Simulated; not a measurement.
# La4Bi4, a composed functional: a self-consistent calculation at fixed positions

Program: an electronic-structure code (development build), plane waves with its own PAW datasets. The cell is strained, with displaced atoms. It was generated, and needn't be a real material.

## Input

Lengths are in Å, energies in eV and positions fractional. Keys for the starting density, mixing and convergence are left out.

```yaml
crystal:
  lattice:
    - [-3.303899, 0.039538, 3.242693]
    - [3.295419, -6.538169, 3.155138]
    - [3.574089, 6.895914, 3.591958]
  atoms:
    - { symbol: La, position: [0.035412, 0.982755, 0.971062] }
    - { symbol: La, position: [0.961795, 0.494022, 0.513109] }
    - { symbol: La, position: [0.492934, 0.011494, 0.497022] }
    - { symbol: La, position: [0.537888, 0.49499, 0.991958] }
    - { symbol: Bi, position: [0.004635, 0.219537, 0.742701] }
    - { symbol: Bi, position: [0.017933, 0.719041, 0.243317] }
    - { symbol: Bi, position: [0.516067, 0.213944, 0.248074] }
    - { symbol: Bi, position: [0.55583, 0.735364, 0.74014] }
kpoints:
  mp_grid: { grid: [4, 3, 3], shift: [0.5, 0.0, 0.5] }
magnetization:
  spin_polarized: false
scf:
  occupations: { method: fermi_dirac, width: 0.0219 }
  lower_state_search: "off"
hamiltonian:
  pseudopotentials: { kind: paw }
  xc: { exchange: { pbe: 0.69, b88: 0.31 }, correlation: lyp }
basis:
  ecutwfc: 420
```

## Result

- Free energy: -74594.7167 eV per cell, -9324.3396 eV per atom (its zero depends on the PAW datasets)
- Energy extrapolated to zero smearing: -74594.7167 eV per cell
- Valence electrons: 104
- k-points at the start of the run: 18
- Spin: not polarised

Electrons near each atom are the smooth valence density's integral over a sphere (radii in Å: La 1.40, Bi 1.40). The spheres may overlap, only waves up to 11 Å⁻¹ are summed, and the values aren't ionic charges.

| Atom | Electrons |
|---|---|
| La 1 | 8.18 |
| La 2 | 8.19 |
| La 3 | 8.20 |
| La 4 | 8.15 |
| Bi 5 | 13.12 |
| Bi 6 | 13.03 |
| Bi 7 | 13.05 |
| Bi 8 | 13.13 |

Long-wave Fourier components of the smooth valence density, as its integral over the cell times exp(-iG·r), in electrons:

| h k l | d, Å | Re | Im |
|---|---|---|---|
| 0 0 1 | 8.101 | -0.87 | 2.65 |
| 0 1 0 | 7.545 | 1.69 | -0.02 |
| 0 1 -1 | 6.702 | -0.07 | 0.65 |
| 0 1 1 | 4.803 | -0.45 | 2.43 |
| 1 0 0 | 4.628 | 0.51 | 4.88 |
| 0 1 -2 | 4.173 | -2.45 | -3.28 |
| 0 0 2 | 4.051 | -18.2 | -1.40 |
| 1 0 -1 | 4.028 | 3.92 | -3.31 |
| 1 0 1 | 4.009 | -2.76 | 0.73 |
| 1 -1 0 | 3.990 | -0.14 | -5.59 |
| 0 2 -1 | 3.940 | 3.34 | 1.28 |
| 1 1 0 | 3.901 | -3.03 | -2.95 |
| 1 -1 1 | 3.841 | -16.1 | 10.6 |
| 1 1 -1 | 3.777 | -17.6 | -0.88 |

This state isn't known to be the ground state.
